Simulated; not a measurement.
# N2Eu6, PBE: a self-consistent calculation at fixed positions

Program: an electronic-structure code (development build), plane waves with its own PAW datasets. The cell is a known structure type with other elements put in, at an estimated volume. It was generated, and needn't be a real material.

## Input

Lengths are in Å, energies in eV and positions fractional. Keys for the starting density, mixing and convergence are left out.

```yaml
crystal:
  lattice:
    - [7.55512663, 0.0, 0.0]
    - [-3.77756331, 6.54293499, 0.0]
    - [0.0, 0.0, 7.35554299]
  atoms:
    - { symbol: "N", position: [0.0, 0.0, 0.0] }
    - { symbol: "N", position: [0.0, 0.0, 0.5] }
    - { symbol: Eu, position: [0.26, 0.0, 0.25] }
    - { symbol: Eu, position: [0.26, 0.26, 0.75] }
    - { symbol: Eu, position: [0.0, 0.26, 0.25] }
    - { symbol: Eu, position: [0.74, 0.0, 0.75] }
    - { symbol: Eu, position: [0.74, 0.74, 0.25] }
    - { symbol: Eu, position: [0.0, 0.74, 0.75] }
kpoints:
  mp_grid: { grid: [3, 3, 3], shift: [0.0, 0.0, 0.0] }
magnetization:
  spin_polarized: true
scf:
  occupations: { method: fermi_dirac }
hamiltonian:
  pseudopotentials: { kind: paw }
  xc: pbe
basis:
  ecutwfc: 420
```

## Result

- Free energy: -53369.1549 eV per cell, -6671.1444 eV per atom (its zero depends on the PAW datasets)
- Energy extrapolated to zero smearing: -53368.9381 eV per cell
- Valence electrons: 112
- k-points at the start of the run: 6
- Spin: collinear
- Total spin moment of the cell: about 43.0 μB

Electrons near each atom are the smooth valence density's integral over a sphere (radii in Å: N 1.02, Eu 1.40). The spheres may overlap, only waves up to 11 Å⁻¹ are summed, and the values aren't ionic charges. The spin moments are the program's own, from other spheres that don't overlap.

| Atom | Electrons | Spin moment, μB |
|---|---|---|
| N 1 | 4.60 | -0.17 |
| N 2 | 4.60 | -0.17 |
| Eu 3 | 14.75 | 6.74 |
| Eu 4 | 14.75 | 6.74 |
| Eu 5 | 14.75 | 6.74 |
| Eu 6 | 14.75 | 6.74 |
| Eu 7 | 14.75 | 6.74 |
| Eu 8 | 14.75 | 6.74 |

Long-wave Fourier components of the smooth valence density, as its integral over the cell times exp(-iG·r), in electrons:

| h k l | d, Å | Re | Im |
|---|---|---|---|
| 1 0 0 | 6.543 | 35.2 | 0.00 |
| 1 -1 0 | 6.543 | 35.2 | 0.00 |
| 0 1 0 | 6.543 | 35.2 | 0.00 |
| 1 1 0 | 3.778 | -17.2 | 0.00 |
| 1 -2 0 | 3.778 | -17.2 | 0.00 |
| 2 -1 0 | 3.778 | -17.2 | 0.00 |
| 0 0 2 | 3.678 | -59.8 | 0.00 |
| 1 1 1 | 3.360 | -45.1 | 0.00 |
| 1 1 -1 | 3.360 | 45.1 | 0.00 |
| 1 -2 1 | 3.360 | -45.1 | 0.00 |
| 1 -2 -1 | 3.360 | 45.1 | 0.00 |
| 2 -1 1 | 3.360 | 45.1 | 0.00 |
| 2 -1 -1 | 3.360 | -45.1 | 0.00 |
| 2 0 0 | 3.272 | -13.0 | 0.00 |

This state isn't known to be the ground state.
